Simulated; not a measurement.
# Li2Na2Se4, a composed functional: a self-consistent calculation at fixed positions

Program: an electronic-structure code (development build), plane waves with its own PAW datasets. The cell is a known structure type with other elements put in, at an estimated volume. It was generated, and needn't be a real material.

## Input

Lengths are in Å, energies in eV and positions fractional. Keys for the starting density, mixing and convergence are left out.

```yaml
crystal:
  lattice:
    - [5.611355, 0.0, 0.0]
    - [-0.149242, 5.639266, 0.0]
    - [-0.081885, -0.269815, 5.630916]
  atoms:
    - { symbol: Li, position: [0.28051, 0.71827, 0.05509] }
    - { symbol: Li, position: [0.71949, 0.28173, 0.94491] }
    - { symbol: Na, position: [0.19532, 0.25035, 0.46241] }
    - { symbol: Na, position: [0.80468, 0.74965, 0.53759] }
    - { symbol: Se, position: [0.2405, 0.73007, 0.50507] }
    - { symbol: Se, position: [0.7595, 0.26993, 0.49493] }
    - { symbol: Se, position: [0.25594, 0.26957, 0.03252] }
    - { symbol: Se, position: [0.74406, 0.73043, 0.96748] }
kpoints:
  mp_grid: { grid: [2, 2, 2], shift: [0, 0, 0] }
magnetization:
  spin_polarized: false
scf:
  occupations: { method: fermi_dirac }
hamiltonian:
  pseudopotentials: { kind: paw }
  xc: { preset: r2scan0, exx: 0.336 }
basis:
  ecutwfc: 500
```

## Result

The hybrid ran on the mesh above. Its free energy and density were then corrected to a 3×3×3 mesh, by adding the change that an r2SCAN run showed between the two meshes.

- Free energy: -25297.0601 eV per cell, -3162.1325 eV per atom (its zero depends on the PAW datasets)
- Valence electrons: 88
- k-points at the start of the run: 8
- Spin: not polarised

Electrons near each atom are the smooth valence density's integral over a sphere (radii in Å: Li 1.40, Na 1.40, Se 1.40). The spheres may overlap, only waves up to 11 Å⁻¹ are summed, and the values aren't ionic charges.

| Atom | Electrons |
|---|---|
| Li 1 | 2.66 |
| Li 2 | 2.66 |
| Na 3 | 8.58 |
| Na 4 | 8.58 |
| Se 5 | 14.83 |
| Se 6 | 14.83 |
| Se 7 | 14.83 |
| Se 8 | 14.83 |

Long-wave Fourier components of the smooth valence density, as its integral over the cell times exp(-iG·r), in electrons:

| h k l | d, Å | Re | Im |
|---|---|---|---|
| 0 1 0 | 5.633 | -8.10 | 0.00 |
| 0 0 1 | 5.631 | -11.6 | 0.00 |
| 1 0 0 | 5.609 | 5.08 | 0.00 |
| 0 1 -1 | 4.081 | 7.35 | 0.00 |
| 1 -1 0 | 4.030 | 10.0 | 0.00 |
| 1 0 -1 | 4.006 | 0.99 | 0.00 |
| 1 0 1 | 3.943 | -17.1 | 0.00 |
| 1 1 0 | 3.921 | -9.74 | 0.00 |
| 0 1 1 | 3.890 | -8.53 | 0.00 |
| 1 -1 1 | 3.313 | 31.4 | 0.00 |
| 1 1 -1 | 3.287 | -28.0 | 0.00 |
| 1 -1 -1 | 3.242 | 27.1 | 0.00 |
| 1 1 1 | 3.153 | -28.7 | 0.00 |
| 0 2 0 | 2.816 | -56.4 | 0.00 |

This state isn't known to be the ground state.
